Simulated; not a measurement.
# Si8Li4Ca4, BLYP: a self-consistent calculation at fixed positions

Program: an electronic-structure code (development build), plane waves with its own PAW datasets. The cell is a known structure type with other elements put in, at an estimated volume, with no exact symmetry. It was generated, and needn't be a real material.

## Input

Lengths are in Å, energies in eV and positions fractional. Keys for the starting density, mixing and convergence are left out.

```yaml
crystal:
  lattice:
    - [7.89527948, -0.04378459, 0.00225632]
    - [-0.02085, 3.72458153, -0.00936972]
    - [0.00302207, -0.02635801, 10.62559757]
  atoms:
    - { symbol: Si, position: [0.225757, 0.240614, 0.432781] }
    - { symbol: Si, position: [0.271698, 0.747379, 0.931625] }
    - { symbol: Si, position: [0.728281, 0.242408, 0.063382] }
    - { symbol: Si, position: [0.770254, 0.739518, 0.562426] }
    - { symbol: Li, position: [0.994349, 0.259017, 0.616345] }
    - { symbol: Li, position: [0.512961, 0.744591, 0.110542] }
    - { symbol: Li, position: [0.492814, 0.240344, 0.884779] }
    - { symbol: Li, position: [0.007527, 0.757456, 0.388705] }
    - { symbol: Si, position: [0.662438, 0.243517, 0.669611] }
    - { symbol: Si, position: [0.835055, 0.725033, 0.170662] }
    - { symbol: Si, position: [0.164092, 0.262828, 0.828571] }
    - { symbol: Si, position: [0.333324, 0.748989, 0.326834] }
    - { symbol: Ca, position: [0.133592, 0.247459, 0.133444] }
    - { symbol: Ca, position: [0.366841, 0.744005, 0.643182] }
    - { symbol: Ca, position: [0.624969, 0.25542, 0.362626] }
    - { symbol: Ca, position: [0.859981, 0.748278, 0.864175] }
kpoints:
  mp_grid: { grid: [3, 5, 2], shift: [0.0, 0.5, 0.0] }
magnetization:
  spin_polarized: false
scf:
  occupations: { method: methfessel_paxton, width: 0.0373 }
  lower_state_search: "off"
hamiltonian:
  pseudopotentials: { kind: paw }
  xc: blyp
basis:
  ecutwfc: 420
```

## Result

- Free energy: -13232.4410 eV per cell, -827.0276 eV per atom (its zero depends on the PAW datasets)
- Energy extrapolated to zero smearing: -13232.4408 eV per cell
- Valence electrons: 84
- k-points at the start of the run: 16
- Spin: not polarised

Electrons near each atom are the smooth valence density's integral over a sphere (radii in Å: Si 1.40, Li 1.40, Ca 1.40). The spheres may overlap, only waves up to 11 Å⁻¹ are summed, and the values aren't ionic charges.

| Atom | Electrons |
|---|---|
| Si 1 | 3.48 |
| Si 2 | 3.52 |
| Si 3 | 3.50 |
| Si 4 | 3.47 |
| Li 5 | 2.84 |
| Li 6 | 2.87 |
| Li 7 | 2.87 |
| Li 8 | 2.86 |
| Si 9 | 3.48 |
| Si 10 | 3.48 |
| Si 11 | 3.51 |
| Si 12 | 3.48 |
| Ca 13 | 8.49 |
| Ca 14 | 8.49 |
| Ca 15 | 8.50 |
| Ca 16 | 8.49 |

Long-wave Fourier components of the smooth valence density, as its integral over the cell times exp(-iG·r), in electrons:

| h k l | d, Å | Re | Im |
|---|---|---|---|
| 0 0 1 | 10.626 | 0.53 | 0.42 |
| 1 0 0 | 7.895 | -0.62 | -0.04 |
| 1 0 1 | 6.339 | 8.36 | 0.05 |
| 1 0 -1 | 6.335 | 8.40 | 0.28 |
| 0 0 2 | 5.313 | -2.02 | 0.23 |
| 1 0 2 | 4.409 | -6.82 | 0.07 |
| 1 0 -2 | 4.407 | 8.30 | 1.08 |
| 2 0 0 | 3.947 | -5.46 | -0.48 |
| 0 1 0 | 3.724 | -0.74 | -0.02 |
| 2 0 1 | 3.701 | -16.6 | -0.62 |
| 2 0 -1 | 3.700 | 14.9 | 0.88 |
| 0 0 3 | 3.542 | 0.71 | -0.99 |
| 0 1 -1 | 3.520 | 10.6 | 0.20 |
| 0 1 1 | 3.509 | -10.2 | 0.01 |

This state isn't known to be the ground state.
